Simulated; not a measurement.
# Fe2Ni4Se8, a composed functional: a self-consistent calculation at fixed positions

Program: an electronic-structure code (development build), plane waves with its own PAW datasets. The cell is a known structure type with other elements put in, then strained and with its atoms displaced. It was generated, and needn't be a real material.

## Input

Lengths are in Å, energies in eV and positions fractional. Keys for the starting density, mixing and convergence are left out.

```yaml
crystal:
  lattice:
    - [-0.012911, 5.013085, 5.021781]
    - [4.965263, 0.000613, 5.008257]
    - [4.959204, 4.993502, 0.006672]
  atoms:
    - { symbol: Fe, position: [0.11511, 0.123533, 0.122835] }
    - { symbol: Fe, position: [0.875865, 0.899418, 0.856185] }
    - { symbol: Ni, position: [0.49507, 0.525581, 0.467744] }
    - { symbol: Ni, position: [0.998376, 0.505162, 0.504696] }
    - { symbol: Ni, position: [0.486078, 0.501182, 0.006175] }
    - { symbol: Ni, position: [0.522113, 0.987942, 0.48733] }
    - { symbol: Se, position: [0.246389, 0.268137, 0.253817] }
    - { symbol: Se, position: [0.253429, 0.753489, 0.761428] }
    - { symbol: Se, position: [0.247383, 0.281652, 0.724438] }
    - { symbol: Se, position: [0.731992, 0.310373, 0.737344] }
    - { symbol: Se, position: [0.707626, 0.257084, 0.280964] }
    - { symbol: Se, position: [0.718072, 0.755933, 0.738441] }
    - { symbol: Se, position: [0.271736, 0.705407, 0.261121] }
    - { symbol: Se, position: [0.764167, 0.714971, 0.277524] }
kpoints:
  mp_grid: { grid: [3, 3, 3], shift: [0.5, 0.5, 0.5] }
magnetization:
  spin_polarized: false
scf:
  occupations: { method: fermi_dirac }
  lower_state_search: "off"
hamiltonian:
  pseudopotentials: { kind: paw }
  xc:
    exchange: { pbe: { weight: 1.0, kappa: 1.128, mu: 0.2598 } }
    correlation: pbe
basis:
  ecutwfc: 420
```

## Result

- Free energy: -76387.9129 eV per cell, -5456.2795 eV per atom (its zero depends on the PAW datasets)
- Energy extrapolated to zero smearing: -76387.7411 eV per cell
- Valence electrons: 232
- k-points at the start of the run: 14
- Spin: not polarised

Electrons near each atom are the smooth valence density's integral over a sphere (radii in Å: Fe 1.40, Ni 1.38, Se 1.40). The spheres may overlap, only waves up to 11 Å⁻¹ are summed, and the values aren't ionic charges.

| Atom | Electrons |
|---|---|
| Fe 1 | 15.75 |
| Fe 2 | 15.80 |
| Ni 3 | 18.12 |
| Ni 4 | 18.10 |
| Ni 5 | 18.07 |
| Ni 6 | 17.91 |
| Se 7 | 15.12 |
| Se 8 | 15.19 |
| Se 9 | 15.11 |
| Se 10 | 15.20 |
| Se 11 | 15.22 |
| Se 12 | 15.18 |
| Se 13 | 15.36 |
| Se 14 | 15.19 |

Long-wave Fourier components of the smooth valence density, as its integral over the cell times exp(-iG·r), in electrons:

| h k l | d, Å | Re | Im |
|---|---|---|---|
| 1 0 0 | 5.785 | -20.2 | 0.29 |
| 1 1 1 | 5.765 | 24.8 | -1.52 |
| 0 1 0 | 5.764 | -27.3 | 3.43 |
| 0 0 1 | 5.755 | -23.2 | -3.29 |
| 1 1 0 | 5.012 | 2.65 | 0.93 |
| 1 0 1 | 5.003 | -0.66 | -2.63 |
| 0 1 1 | 4.969 | 0.60 | 2.75 |
| 2 1 1 | 3.548 | -26.2 | 8.64 |
| 0 1 -1 | 3.534 | 26.7 | -8.22 |
| 1 -1 0 | 3.532 | 26.4 | 8.02 |
| 1 0 -1 | 3.531 | 25.5 | -12.5 |
| 1 2 1 | 3.526 | -27.1 | 1.77 |
| 1 1 2 | 3.519 | -25.7 | 8.12 |
| 2 1 0 | 3.025 | -38.2 | -4.11 |

This state isn't known to be the ground state.
